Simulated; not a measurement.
# Zr2O4Cu2, PBE +U: a self-consistent calculation at fixed positions

Program: an electronic-structure code (development build), plane waves with its own PAW datasets. The cell is a known structure type with other elements put in, then strained and with its atoms displaced. It was generated, and needn't be a real material.

## Input

Lengths are in Å, energies in eV and positions fractional. Keys for the starting density, mixing and convergence are left out.

```yaml
crystal:
  lattice:
    - [1.740678, 2.754137, -0.007121]
    - [-1.721792, 2.743233, -0.01648]
    - [0.030158, -0.043907, 10.748879]
  atoms:
    - { symbol: Zr, position: [0.999729, 0.00727, 0.005244] }
    - { symbol: Zr, position: [0.014984, 0.975443, 0.498183] }
    - { symbol: O, position: [0.362177, 0.315012, 0.101406] }
    - { symbol: O, position: [0.677905, 0.659252, 0.579776] }
    - { symbol: O, position: [0.331611, 0.333871, 0.418729] }
    - { symbol: O, position: [0.678163, 0.684212, 0.904163] }
    - { symbol: Cu, position: [0.324828, 0.324015, 0.24054] }
    - { symbol: Cu, position: [0.635239, 0.691749, 0.760894] }
kpoints:
  mp_grid: { grid: [6, 6, 2], shift: [0.0, 0.5, 0.5] }
magnetization:
  spin_polarized: true
scf:
  occupations: { method: fermi_dirac }
hamiltonian:
  pseudopotentials: { kind: paw }
  xc: pbe
  hubbard:
    projectors: all-electron-ortho-atomic
    sites: [{ species: Cu, l: d, u_eff: 4.35 }]
basis:
  ecutwfc: 420
```

## Result

- Free energy: -23888.3857 eV per cell, -2986.0482 eV per atom (its zero depends on the PAW datasets)
- Energy extrapolated to zero smearing: -23888.3193 eV per cell
- Valence electrons: 86
- k-points at the start of the run: 36
- Spin: collinear, with every site's spin moment under 0.01 μB

Electrons near each atom are the smooth valence density's integral over a sphere (radii in Å: Zr 1.40, O 0.95, Cu 1.40). The spheres may overlap, only waves up to 11 Å⁻¹ are summed, and the values aren't ionic charges.

| Atom | Electrons |
|---|---|
| Zr 1 | 10.38 |
| Zr 2 | 10.56 |
| O 3 | 6.12 |
| O 4 | 5.83 |
| O 5 | 5.85 |
| O 6 | 6.02 |
| Cu 7 | 20.20 |
| Cu 8 | 19.88 |

Long-wave Fourier components of the smooth valence density, as its integral over the cell times exp(-iG·r), in electrons:

| h k l | d, Å | Re | Im |
|---|---|---|---|
| 0 0 1 | 10.748 | 1.66 | -0.72 |
| 0 0 2 | 5.374 | -6.52 | -0.16 |
| 0 0 3 | 3.583 | -9.25 | -0.72 |
| 1 0 0 | 2.938 | -13.3 | -1.82 |
| 0 1 0 | 2.921 | -8.23 | 1.11 |
| 1 0 1 | 2.835 | -32.4 | -1.49 |
| 1 0 -1 | 2.834 | 29.8 | 3.40 |
| 0 1 -1 | 2.825 | 34.4 | -1.82 |
| 0 1 1 | 2.812 | -33.3 | 0.19 |
| 1 1 0 | 2.749 | -13.0 | -0.42 |
| 0 0 4 | 2.687 | 27.2 | -0.55 |
| 1 1 -1 | 2.668 | -31.4 | -1.41 |
| 1 1 1 | 2.658 | 29.6 | 0.74 |
| 1 0 2 | 2.579 | 18.2 | 1.93 |

This state isn't known to be the ground state.
